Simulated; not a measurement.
# Pd4Ge4, PBE: a self-consistent calculation at fixed positions

Program: an electronic-structure code (development build), plane waves with its own PAW datasets. The cell is a crystal's, with a point defect. It was generated, and needn't be a real material.

## Input

Lengths are in Å, energies in eV and positions fractional. Keys for the starting density, mixing and convergence are left out.

```yaml
crystal:
  lattice:
    - [5.722734, -0.001787, -0.008292]
    - [-0.001076, 3.451228, -0.004035]
    - [-0.008976, -0.007254, 6.224503]
  atoms:
    - { symbol: Pd, position: [0.18572, 0.246815, 0.567321] }
    - { symbol: Ge, position: [0.274033, 0.740306, 0.05453] }
    - { symbol: Ge, position: [0.683751, 0.216678, 0.946289] }
    - { symbol: Ge, position: [0.817718, 0.755717, 0.420147] }
    - { symbol: Ge, position: [0.031759, 0.229341, 0.198948] }
    - { symbol: Pd, position: [0.478009, 0.719308, 0.680453] }
    - { symbol: Pd, position: [0.526325, 0.227017, 0.332865] }
    - { symbol: Pd, position: [0.986569, 0.725776, 0.825214] }
kpoints:
  mp_grid: { grid: [3, 5, 3], shift: [0.5, 0.0, 0.0] }
magnetization:
  spin_polarized: false
scf:
  occupations: { method: fermi_dirac }
  lower_state_search: "off"
hamiltonian:
  pseudopotentials: { kind: paw }
  xc: pbe
basis:
  ecutwfc: 420
```

## Result

- Free energy: -45070.0721 eV per cell, -5633.7590 eV per atom (its zero depends on the PAW datasets)
- Energy extrapolated to zero smearing: -45070.0161 eV per cell
- Valence electrons: 128
- k-points at the start of the run: 23
- Spin: not polarised

Electrons near each atom are the smooth valence density's integral over a sphere (radii in Å: Pd 1.40, Ge 1.40). The spheres may overlap, only waves up to 11 Å⁻¹ are summed, and the values aren't ionic charges.

| Atom | Electrons |
|---|---|
| Pd 1 | 17.66 |
| Ge 2 | 13.38 |
| Ge 3 | 13.01 |
| Ge 4 | 13.19 |
| Ge 5 | 13.39 |
| Pd 6 | 17.59 |
| Pd 7 | 17.56 |
| Pd 8 | 17.72 |

Long-wave Fourier components of the smooth valence density, as its integral over the cell times exp(-iG·r), in electrons:

| h k l | d, Å | Re | Im |
|---|---|---|---|
| 0 0 1 | 6.224 | -5.59 | 3.57 |
| 1 0 0 | 5.723 | 1.06 | -4.92 |
| 1 0 -1 | 4.219 | 4.05 | 1.05 |
| 1 0 1 | 4.207 | 11.6 | 2.36 |
| 0 1 0 | 3.451 | 0.95 | 0.04 |
| 0 0 2 | 3.112 | -0.10 | 4.22 |
| 0 1 -1 | 3.021 | 24.5 | 11.0 |
| 0 1 1 | 3.015 | -23.5 | 0.06 |
| 1 -1 0 | 2.956 | 0.22 | -1.15 |
| 1 1 0 | 2.955 | -1.13 | 6.51 |
| 2 0 0 | 2.861 | 11.9 | -7.68 |
| 1 0 -2 | 2.737 | 29.5 | -2.58 |
| 1 0 2 | 2.731 | -30.1 | -0.69 |
| 1 1 -1 | 2.673 | 26.0 | 4.84 |

This state isn't known to be the ground state.
